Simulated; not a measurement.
# Rb2TeBr6, r2SCAN: a self-consistent calculation at fixed positions

Program: an electronic-structure code (development build), plane waves with its own PAW datasets. The cell is a known structure type with other elements put in, at an estimated volume. It was generated, and needn't be a real material.

## Input

Lengths are in Å, energies in eV and positions fractional. Keys for the starting density, mixing and convergence are left out.

```yaml
crystal:
  lattice:
    - [0.0, 5.309673, 5.309673]
    - [5.309673, 0.0, 5.309673]
    - [5.309673, 5.309673, 0.0]
  atoms:
    - { symbol: Rb, position: [0.25, 0.25, 0.25] }
    - { symbol: Rb, position: [0.75, 0.75, 0.75] }
    - { symbol: Te, position: [0.0, 0.0, 0.0] }
    - { symbol: Br, position: [0.76, 0.24, 0.24] }
    - { symbol: Br, position: [0.24, 0.76, 0.24] }
    - { symbol: Br, position: [0.24, 0.76, 0.76] }
    - { symbol: Br, position: [0.76, 0.24, 0.76] }
    - { symbol: Br, position: [0.24, 0.24, 0.76] }
    - { symbol: Br, position: [0.76, 0.76, 0.24] }
kpoints:
  mp_grid: { grid: [3, 3, 3], shift: [0.0, 0.0, 0.0] }
magnetization:
  spin_polarized: false
scf:
  occupations: { method: fermi_dirac, width: 0.0497 }
  lower_state_search: "off"
hamiltonian:
  pseudopotentials: { kind: paw }
  xc: r2scan
basis:
  ecutwfc: 500
```

## Result

- Free energy: -30317.7731 eV per cell, -3368.6415 eV per atom (its zero depends on the PAW datasets)
- Energy extrapolated to zero smearing: -30317.7731 eV per cell
- Valence electrons: 76
- k-points at the start of the run: 4
- Spin: not polarised

Electrons near each atom are the smooth valence density's integral over a sphere (radii in Å: Rb 1.40, Te 1.40, Br 1.40). The spheres may overlap, only waves up to 11 Å⁻¹ are summed, and the values aren't ionic charges.

| Atom | Electrons |
|---|---|
| Rb 1 | 7.44 |
| Rb 2 | 7.44 |
| Te 3 | 14.13 |
| Br 4 | 6.16 |
| Br 5 | 6.16 |
| Br 6 | 6.16 |
| Br 7 | 6.16 |
| Br 8 | 6.16 |
| Br 9 | 6.16 |

Long-wave Fourier components of the smooth valence density, as its integral over the cell times exp(-iG·r), in electrons:

| h k l | d, Å | Re | Im |
|---|---|---|---|
| 0 0 1 | 6.131 | 15.7 | 0.00 |
| 0 1 0 | 6.131 | 15.7 | 0.00 |
| 1 0 0 | 6.131 | 15.7 | 0.00 |
| 1 1 1 | 6.131 | 15.7 | 0.00 |
| 0 1 1 | 5.310 | 10.3 | 0.00 |
| 1 0 1 | 5.310 | 10.3 | 0.00 |
| 1 1 0 | 5.310 | 10.3 | 0.00 |
| 0 1 -1 | 3.755 | 13.4 | 0.00 |
| 1 0 -1 | 3.755 | 13.4 | 0.00 |
| 1 1 2 | 3.755 | 13.4 | 0.00 |
| 1 2 1 | 3.755 | 13.4 | 0.00 |
| 1 -1 0 | 3.755 | 13.4 | 0.00 |
| 2 1 1 | 3.755 | 13.4 | 0.00 |
| 0 1 2 | 3.202 | 9.30 | 0.00 |

This state isn't known to be the ground state.
